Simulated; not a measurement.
# Ni2Ga4Nd2, PBE +U: a self-consistent calculation at fixed positions

Program: an electronic-structure code (development build), plane waves with its own PAW datasets. The cell matches entry 1523732 of the Crystallography Open Database, at 0.975 times its volume per atom.

## Input

Lengths are in Å, energies in eV and positions fractional. Keys for the starting density, mixing and convergence are left out.

```yaml
crystal:
  lattice:
    - [2.07846426, 8.70852726, 0.0]
    - [2.07846426, -8.70852726, 0.0]
    - [0.0, 0.0, -4.09842213]
  atoms:
    - { symbol: Ni, position: [0.416, 0.584, 0.5], spin: 2.0 }
    - { symbol: Ni, position: [0.584, 0.416, 0.5], spin: 2.0 }
    - { symbol: Ga, position: [0.0, 0.0, 0.5] }
    - { symbol: Nd, position: [0.136, 0.864, 0.0], spin: 3.0 }
    - { symbol: Nd, position: [0.864, 0.136, 0.0], spin: 3.0 }
    - { symbol: Ga, position: [0.288, 0.712, 0.5] }
    - { symbol: Ga, position: [0.712, 0.288, 0.5] }
    - { symbol: Ga, position: [0.5, 0.5, 0.0] }
kpoints:
  mp_grid: { grid: [5, 5, 5], shift: [0.0, 0.0, 0.5] }
magnetization:
  spin_polarized: true
scf:
  occupations: { method: fermi_dirac, width: 0.0163 }
hamiltonian:
  pseudopotentials: { kind: paw }
  xc: pbe
  hubbard:
    projectors: atomic
    sites:
      - { species: Nd, l: f, u_eff: 4.52 }
      - { species: Ni, l: d, u_eff: 5.44 }
basis:
  ecutwfc: 420
```

## Result

- Free energy: -41472.6553 eV per cell, -5184.0819 eV per atom (its zero depends on the PAW datasets)
- Energy extrapolated to zero smearing: -41472.6523 eV per cell
- Valence electrons: 116
- k-points at the start of the run: 63 (the crystal's symmetry wasn't imposed)
- Spin: collinear
- Total spin moment of the cell: about 6.5 μB

Electrons near each atom are the smooth valence density's integral over a sphere (radii in Å: Ni 1.38, Ga 1.40, Nd 1.40). The spheres may overlap, only waves up to 11 Å⁻¹ are summed, and the values aren't ionic charges. The spin moments are the program's own, from other spheres that don't overlap.

| Atom | Electrons | Spin moment, μB |
|---|---|---|
| Ni 1 | 17.97 | 0.01 |
| Ni 2 | 17.97 | 0.01 |
| Ga 3 | 12.22 | 0.00 |
| Nd 4 | 11.54 | 3.05 |
| Nd 5 | 11.54 | 3.05 |
| Ga 6 | 12.35 | 0.00 |
| Ga 7 | 12.35 | 0.00 |
| Ga 8 | 12.24 | 0.01 |

Long-wave Fourier components of the smooth valence density, as its integral over the cell times exp(-iG·r), in electrons:

| h k l | d, Å | Re | Im |
|---|---|---|---|
| 1 -1 0 | 8.709 | 16.4 | 0.00 |
| 2 -2 0 | 4.354 | -0.40 | 0.00 |
| 0 0 1 | 4.098 | -34.1 | 0.00 |
| 0 1 0 | 4.043 | -20.0 | 0.00 |
| 1 0 0 | 4.043 | -20.0 | 0.00 |
| 1 -1 1 | 3.708 | 0.96 | 0.00 |
| 1 -1 -1 | 3.708 | 0.96 | 0.00 |
| 1 -2 0 | 3.380 | 0.69 | 0.00 |
| 2 -1 0 | 3.380 | 0.69 | 0.00 |
| 2 -2 1 | 2.984 | -8.67 | 0.00 |
| 2 -2 -1 | 2.984 | -8.67 | 0.00 |
| 3 -3 0 | 2.903 | -6.76 | 0.00 |
| 0 1 1 | 2.878 | 17.7 | 0.00 |
| 0 1 -1 | 2.878 | 17.7 | 0.00 |

This state isn't known to be the ground state. An open f shell has many self-consistent states, and a run often ends in a higher one.
